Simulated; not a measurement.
# B3Sb3Rh9, PBE: a self-consistent calculation at fixed positions

Program: an electronic-structure code (development build), plane waves with its own PAW datasets. The cell is a slab in vacuum. It was generated, and needn't be a real material.

## Input

Lengths are in Å, energies in eV and positions fractional. Keys for the starting density, mixing and convergence are left out.

```yaml
crystal:
  lattice:
    - [5.922034, 0.0, 0.0]
    - [-0.05854, 4.220823, 0.0]
    - [0.0, 0.0, 24.65030598]
  atoms:
    - { symbol: B, position: [0.140631, 0.481852, 0.40950573] }
    - { symbol: B, position: [0.616659, 0.456382, 0.52527576] }
    - { symbol: B, position: [0.105297, 0.410075, 0.64031638] }
    - { symbol: Sb, position: [0.614014, 0.980197, 0.40475134] }
    - { symbol: Sb, position: [0.077666, 0.972138, 0.5216272] }
    - { symbol: Sb, position: [0.594728, 0.955985, 0.65517669] }
    - { symbol: Rh, position: [0.39245, 0.490903, 0.34727916] }
    - { symbol: Rh, position: [0.871143, 0.462788, 0.46149256] }
    - { symbol: Rh, position: [0.315134, 0.443311, 0.57805381] }
    - { symbol: Rh, position: [0.882406, 0.480917, 0.34482331] }
    - { symbol: Rh, position: [0.368234, 0.478819, 0.46531172] }
    - { symbol: Rh, position: [0.838082, 0.45991, 0.58673224] }
    - { symbol: Rh, position: [0.132939, 0.026511, 0.40599257] }
    - { symbol: Rh, position: [0.627746, 0.003184, 0.5288304] }
    - { symbol: Rh, position: [0.09604, 0.919446, 0.64881638] }
kpoints:
  mp_grid: { grid: [3, 4, 1], shift: [0.0, 0.5, 0.0] }
magnetization:
  spin_polarized: false
scf:
  occupations: { method: methfessel_paxton, width: 0.0581 }
  lower_state_search: "off"
hamiltonian:
  pseudopotentials: { kind: paw }
  xc: pbe
efield:
  axis: 3
  dipole_correction: true
  amplitude: 0.209
basis:
  ecutwfc: 420
```

## Result

- Free energy: -77543.4185 eV per cell, -5169.5612 eV per atom (its zero depends on the PAW datasets)
- Energy extrapolated to zero smearing: -77543.4182 eV per cell
- Valence electrons: 207
- k-points at the start of the run: 6
- Spin: not polarised

Electrons near each atom are the smooth valence density's integral over a sphere (radii in Å: B 1.15, Sb 1.40, Rh 1.40). The spheres may overlap, only waves up to 11 Å⁻¹ are summed, and the values aren't ionic charges.

| Atom | Electrons |
|---|---|
| B 1 | 3.61 |
| B 2 | 3.46 |
| B 3 | 3.03 |
| Sb 4 | 12.97 |
| Sb 5 | 13.03 |
| Sb 6 | 12.83 |
| Rh 7 | 16.08 |
| Rh 8 | 16.44 |
| Rh 9 | 16.37 |
| Rh 10 | 15.99 |
| Rh 11 | 16.55 |
| Rh 12 | 16.44 |
| Rh 13 | 16.42 |
| Rh 14 | 16.46 |
| Rh 15 | 16.21 |

Long-wave Fourier components of the smooth valence density, as its integral over the cell times exp(-iG·r), in electrons:

| h k l | d, Å | Re | Im |
|---|---|---|---|
| 0 0 1 | 24.650 | -165 | -4.52 |
| 0 0 2 | 12.325 | 68.6 | 5.88 |
| 0 0 3 | 8.217 | 14.6 | -3.35 |
| 0 0 4 | 6.163 | -40.4 | -1.03 |
| 1 0 0 | 5.921 | 6.31 | -1.60 |
| 1 0 1 | 5.758 | -5.63 | 3.21 |
| 1 0 -1 | 5.758 | -3.51 | -1.58 |
| 1 0 2 | 5.337 | 3.15 | -1.56 |
| 1 0 -2 | 5.337 | -2.53 | 4.37 |
| 0 0 5 | 4.930 | 16.5 | 4.20 |
| 1 0 3 | 4.804 | -0.92 | -3.64 |
| 1 0 -3 | 4.804 | 9.23 | -5.05 |
| 1 0 4 | 4.270 | 0.06 | 10.2 |
| 1 0 -4 | 4.270 | -12.9 | 2.89 |

This state isn't known to be the ground state.
